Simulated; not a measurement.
# HgO2K2, r2SCAN: a self-consistent calculation at fixed positions

Program: an electronic-structure code (development build), plane waves with its own PAW datasets. The cell is strained, with displaced atoms. It was generated, and needn't be a real material.

## Input

Lengths are in Å, energies in eV and positions fractional. Keys for the starting density, mixing and convergence are left out.

```yaml
crystal:
  lattice:
    - [0.134569, 4.025276, -0.022023]
    - [3.937499, 0.134569, 0.056105]
    - [1.936033, 2.119176, -6.965808]
  atoms:
    - { symbol: Hg, position: [0.972367, 0.989478, 0.028112] }
    - { symbol: O, position: [0.185989, 0.16539, 0.721616] }
    - { symbol: O, position: [0.867509, 0.822626, 0.275621] }
    - { symbol: K, position: [0.383893, 0.402426, 0.313726] }
    - { symbol: K, position: [0.717502, 0.706892, 0.645899] }
kpoints:
  mp_grid: { grid: [5, 5, 3], shift: [0.0, 0.0, 0.5] }
magnetization:
  spin_polarized: false
scf:
  occupations: { method: gaussian, width: 0.0383 }
  lower_state_search: "off"
hamiltonian:
  pseudopotentials: { kind: paw }
  xc: r2scan
basis:
  ecutwfc: 500
```

## Result

- Free energy: -18049.3910 eV per cell, -3609.8782 eV per atom (its zero depends on the PAW datasets)
- Energy extrapolated to zero smearing: -18049.3910 eV per cell
- Valence electrons: 50
- k-points at the start of the run: 38
- Spin: not polarised

Electrons near each atom are the smooth valence density's integral over a sphere (radii in Å: Hg 1.40, O 0.95, K 1.40). The spheres may overlap, only waves up to 11 Å⁻¹ are summed, and the values aren't ionic charges.

| Atom | Electrons |
|---|---|
| Hg 1 | 19.17 |
| O 2 | 5.52 |
| O 3 | 5.84 |
| K 4 | 7.89 |
| K 5 | 7.86 |

Long-wave Fourier components of the smooth valence density, as the integral over the cell of the density times exp(-iG·r), in electrons:

| h k l | d, Å | Re | Im |
|---|---|---|---|
| 0 0 1 | 6.980 | 7.94 | -4.03 |
| 1 0 1 | 3.874 | 16.4 | -0.09 |
| 1 0 0 | 3.849 | 14.3 | 3.52 |
| 0 1 0 | 3.812 | 13.0 | 3.49 |
| 0 1 1 | 3.754 | 17.7 | -0.16 |
| 0 0 2 | 3.490 | -2.03 | -6.39 |
| 1 0 2 | 3.060 | 15.5 | -1.80 |
| 0 1 -1 | 3.046 | 12.6 | -1.89 |
| 1 0 -1 | 3.023 | 12.6 | 1.39 |
| 0 1 2 | 2.960 | 15.1 | -4.73 |
| 1 1 1 | 2.910 | 28.8 | -5.21 |
| 1 -1 0 | 2.719 | 28.6 | -0.25 |
| 1 1 0 | 2.698 | 3.87 | 5.64 |
| 1 1 2 | 2.674 | 7.60 | 0.60 |

This state isn't known to be the ground state.
